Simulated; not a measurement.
# Ga2Ni4Hf2, r2SCAN: a self-consistent calculation at fixed positions

Program: an electronic-structure code (development build), plane waves with its own PAW datasets. The cell is strained, with displaced atoms. It was generated, and needn't be a real material.

## Input

Lengths are in Å, energies in eV and positions fractional. Keys for the starting density, mixing and convergence are left out.

```yaml
crystal:
  lattice:
    - [-2.852086, 6.148298, 2.954893]
    - [2.993705, 0.060162, 2.976188]
    - [3.014948, 3.13612, 0.038919]
  atoms:
    - { symbol: Ga, position: [0.042202, 0.067875, 0.943706] }
    - { symbol: Ga, position: [0.48882, 0.542088, 0.97628] }
    - { symbol: Ni, position: [0.127342, 0.398113, 0.252562] }
    - { symbol: Ni, position: [0.608879, 0.823711, 0.296184] }
    - { symbol: Ni, position: [0.382777, 0.121467, 0.766522] }
    - { symbol: Ni, position: [0.886492, 0.602353, 0.747201] }
    - { symbol: Hf, position: [0.241, 0.732479, 0.490106] }
    - { symbol: Hf, position: [0.77712, 0.252972, 0.478458] }
kpoints:
  mp_grid: { grid: [3, 5, 5], shift: [0.0, 0.5, 0.0] }
magnetization:
  spin_polarized: false
scf:
  occupations: { method: fermi_dirac, width: 0.0211 }
  lower_state_search: "off"
hamiltonian:
  pseudopotentials: { kind: paw }
  xc: r2scan
basis:
  ecutwfc: 500
```

## Result

- Free energy: -62430.8780 eV per cell, -7803.8597 eV per atom (its zero depends on the PAW datasets)
- Energy extrapolated to zero smearing: -62430.8739 eV per cell
- Valence electrons: 150
- k-points at the start of the run: 38
- Spin: not polarised

Electrons near each atom are the smooth valence density's integral over a sphere (radii in Å: Ga 1.40, Ni 1.38, Hf 1.40). The spheres may overlap, only waves up to 11 Å⁻¹ are summed, and the values aren't ionic charges.

| Atom | Electrons |
|---|---|
| Ga 1 | 12.53 |
| Ga 2 | 12.41 |
| Ni 3 | 18.22 |
| Ni 4 | 17.85 |
| Ni 5 | 18.03 |
| Ni 6 | 18.03 |
| Hf 7 | 24.43 |
| Hf 8 | 24.17 |

Long-wave Fourier components of the smooth valence density, as the integral over the cell of the density times exp(-iG·r), in electrons:

| h k l | d, Å | Re | Im |
|---|---|---|---|
| 1 0 0 | 6.844 | 3.91 | -6.04 |
| 1 0 1 | 3.712 | -2.47 | -4.15 |
| 0 1 1 | 3.639 | 5.93 | 0.01 |
| 0 1 0 | 3.573 | -9.45 | 1.43 |
| 1 1 1 | 3.531 | -18.6 | -7.27 |
| 0 0 1 | 3.469 | -22.0 | 1.65 |
| 1 -1 0 | 3.440 | -21.5 | 8.56 |
| 2 0 0 | 3.422 | -12.4 | 0.68 |
| 2 0 1 | 3.089 | -2.17 | 6.92 |
| 1 -1 -1 | 2.968 | -2.36 | -7.24 |
| 1 1 0 | 2.951 | -3.19 | -11.9 |
| 2 1 1 | 2.800 | -3.95 | -7.63 |
| 2 -1 0 | 2.738 | -8.53 | -2.44 |
| 1 0 -1 | 2.709 | -3.53 | -7.64 |

This state isn't known to be the ground state. Spin polarisation was switched off, and a magnetic state may lie much lower.
